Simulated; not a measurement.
# K2CrCl4, r2SCAN +U: a self-consistent calculation at fixed positions

Program: an electronic-structure code (development build), plane waves with its own PAW datasets. The cell is a known structure type with other elements put in, at an estimated volume. It was generated, and needn't be a real material.

## Input

Lengths are in Å, energies in eV and positions fractional. Keys for the starting density, mixing and convergence are left out.

```yaml
crystal:
  lattice:
    - [6.95672169, 0.0, 0.0]
    - [0.0, 6.95672169, 0.0]
    - [0.0, 0.0, 4.05149991]
  atoms:
    - { symbol: K, position: [0.0, 0.5, 0.5] }
    - { symbol: K, position: [0.5, 0.0, 0.5] }
    - { symbol: Cr, position: [0.0, 0.0, 0.0] }
    - { symbol: Cl, position: [0.23, 0.23, 0.0] }
    - { symbol: Cl, position: [0.77, 0.23, 0.0] }
    - { symbol: Cl, position: [0.77, 0.77, 0.0] }
    - { symbol: Cl, position: [0.23, 0.77, 0.0] }
kpoints:
  mp_grid: { grid: [3, 3, 5], shift: [0.0, 0.0, 0.0] }
magnetization:
  spin_polarized: false
scf:
  occupations: { method: fermi_dirac }
  lower_state_search: "off"
hamiltonian:
  pseudopotentials: { kind: paw }
  xc: r2scan
  hubbard: { projectors: atomic, sites: [{ species: Cr, l: d, u_eff: 5.99 }] }
basis:
  ecutwfc: 500
```

## Result

- Free energy: -10804.8983 eV per cell, -1543.5569 eV per atom (its zero depends on the PAW datasets)
- Energy extrapolated to zero smearing: -10804.7741 eV per cell
- Valence electrons: 60
- k-points at the start of the run: 9
- Spin: not polarised

Electrons near each atom are the smooth valence density's integral over a sphere (radii in Å: K 1.40, Cr 1.40, Cl 1.28). The spheres may overlap, only waves up to 11 Å⁻¹ are summed, and the values aren't ionic charges.

| Atom | Electrons |
|---|---|
| K 1 | 7.82 |
| K 2 | 7.82 |
| Cr 3 | 13.44 |
| Cl 4 | 6.29 |
| Cl 5 | 6.29 |
| Cl 6 | 6.29 |
| Cl 7 | 6.29 |

Eigenvalues of the Hubbard occupation matrices (for one spin):

- Cr 3 3d: 0.15 0.49 0.58 0.58 0.96

Long-wave Fourier components of the smooth valence density, as its integral over the cell times exp(-iG·r), in electrons:

| h k l | d, Å | Re | Im |
|---|---|---|---|
| 0 1 0 | 6.957 | 15.9 | 0.00 |
| 1 0 0 | 6.957 | 15.9 | 0.00 |
| 1 1 0 | 4.919 | -1.68 | 0.00 |
| 1 -1 0 | 4.919 | -1.68 | 0.00 |
| 0 0 1 | 4.051 | 17.6 | 0.00 |
| 0 1 1 | 3.501 | 12.2 | 0.00 |
| 0 1 -1 | 3.501 | 12.2 | 0.00 |
| 1 0 1 | 3.501 | 12.2 | 0.00 |
| 1 0 -1 | 3.501 | 12.2 | 0.00 |
| 0 2 0 | 3.478 | 5.20 | 0.00 |
| 2 0 0 | 3.478 | 5.20 | 0.00 |
| 1 1 1 | 3.127 | 20.1 | 0.00 |
| 1 1 -1 | 3.127 | 20.1 | 0.00 |
| 1 -1 1 | 3.127 | 20.1 | 0.00 |

A later search on this cell and these settings reached a state 518 meV per atom lower, so the state above isn't the ground state.
